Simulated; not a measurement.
# Pr2Rb2Te7, PBE: a self-consistent calculation at fixed positions

Program: an electronic-structure code (development build), plane waves with its own PAW datasets. The cell is a crystal's, with a point defect. It was generated, and needn't be a real material.

## Input

Lengths are in Å, energies in eV and positions fractional. Keys for the starting density, mixing and convergence are left out.

```yaml
crystal:
  lattice:
    - [6.806999, 0.009848, 0.014978]
    - [0.009848, 6.854713, -0.001442]
    - [0.019592, -0.001886, 8.945233]
  atoms:
    - { symbol: Pr, position: [0.264653, 0.231579, 0.508752] }
    - { symbol: Pr, position: [0.750244, 0.779654, 0.481902] }
    - { symbol: Rb, position: [0.249655, 0.221394, 0.005037] }
    - { symbol: Rb, position: [0.756174, 0.752251, 0.985757] }
    - { symbol: Te, position: [0.60325, 0.157055, 0.274001] }
    - { symbol: Te, position: [0.37491, 0.592464, 0.278391] }
    - { symbol: Te, position: [0.860972, 0.385448, 0.320969] }
    - { symbol: Te, position: [0.116231, 0.918286, 0.286909] }
    - { symbol: Te, position: [0.607983, 0.387044, 0.716407] }
    - { symbol: Te, position: [0.410699, 0.922134, 0.706417] }
    - { symbol: Te, position: [0.894502, 0.124012, 0.721522] }
kpoints:
  mp_grid: { grid: [3, 3, 2], shift: [0.0, 0.0, 0.5] }
magnetization:
  spin_polarized: false
scf:
  occupations: { method: fermi_dirac }
  lower_state_search: "off"
hamiltonian:
  pseudopotentials: { kind: paw }
  xc: pbe
basis:
  ecutwfc: 420
```

## Result

- Free energy: -69270.7517 eV per cell, -6297.3411 eV per atom (its zero depends on the PAW datasets)
- Energy extrapolated to zero smearing: -69270.2256 eV per cell
- Valence electrons: 156
- k-points at the start of the run: 9
- Spin: not polarised

Electrons near each atom are the smooth valence density's integral over a sphere (radii in Å: Pr 1.40, Rb 1.40, Te 1.40). The spheres may overlap, only waves up to 11 Å⁻¹ are summed, and the values aren't ionic charges.

| Atom | Electrons |
|---|---|
| Pr 1 | 10.44 |
| Pr 2 | 10.36 |
| Rb 3 | 7.49 |
| Rb 4 | 7.46 |
| Te 5 | 14.36 |
| Te 6 | 14.10 |
| Te 7 | 14.34 |
| Te 8 | 14.17 |
| Te 9 | 14.17 |
| Te 10 | 14.18 |
| Te 11 | 14.18 |

Long-wave Fourier components of the smooth valence density, as its integral over the cell times exp(-iG·r), in electrons:

| h k l | d, Å | Re | Im |
|---|---|---|---|
| 0 0 1 | 8.945 | -31.6 | -13.9 |
| 0 1 0 | 6.855 | 14.3 | -19.0 |
| 1 0 0 | 6.807 | -14.4 | 9.98 |
| 0 1 -1 | 5.442 | -8.98 | -7.53 |
| 0 1 1 | 5.440 | 5.25 | 16.9 |
| 1 0 1 | 5.428 | -7.53 | -11.7 |
| 1 0 -1 | 5.405 | 11.2 | 5.32 |
| 1 1 0 | 4.837 | 14.7 | -12.0 |
| 1 -1 0 | 4.823 | 3.61 | -8.05 |
| 0 0 2 | 4.473 | -46.6 | 8.90 |
| 1 1 1 | 4.260 | 8.79 | -1.42 |
| 1 -1 1 | 4.251 | -0.51 | 9.17 |
| 1 1 -1 | 4.250 | -15.7 | 10.6 |
| 1 -1 -1 | 4.239 | 7.80 | -6.04 |

This state isn't known to be the ground state.
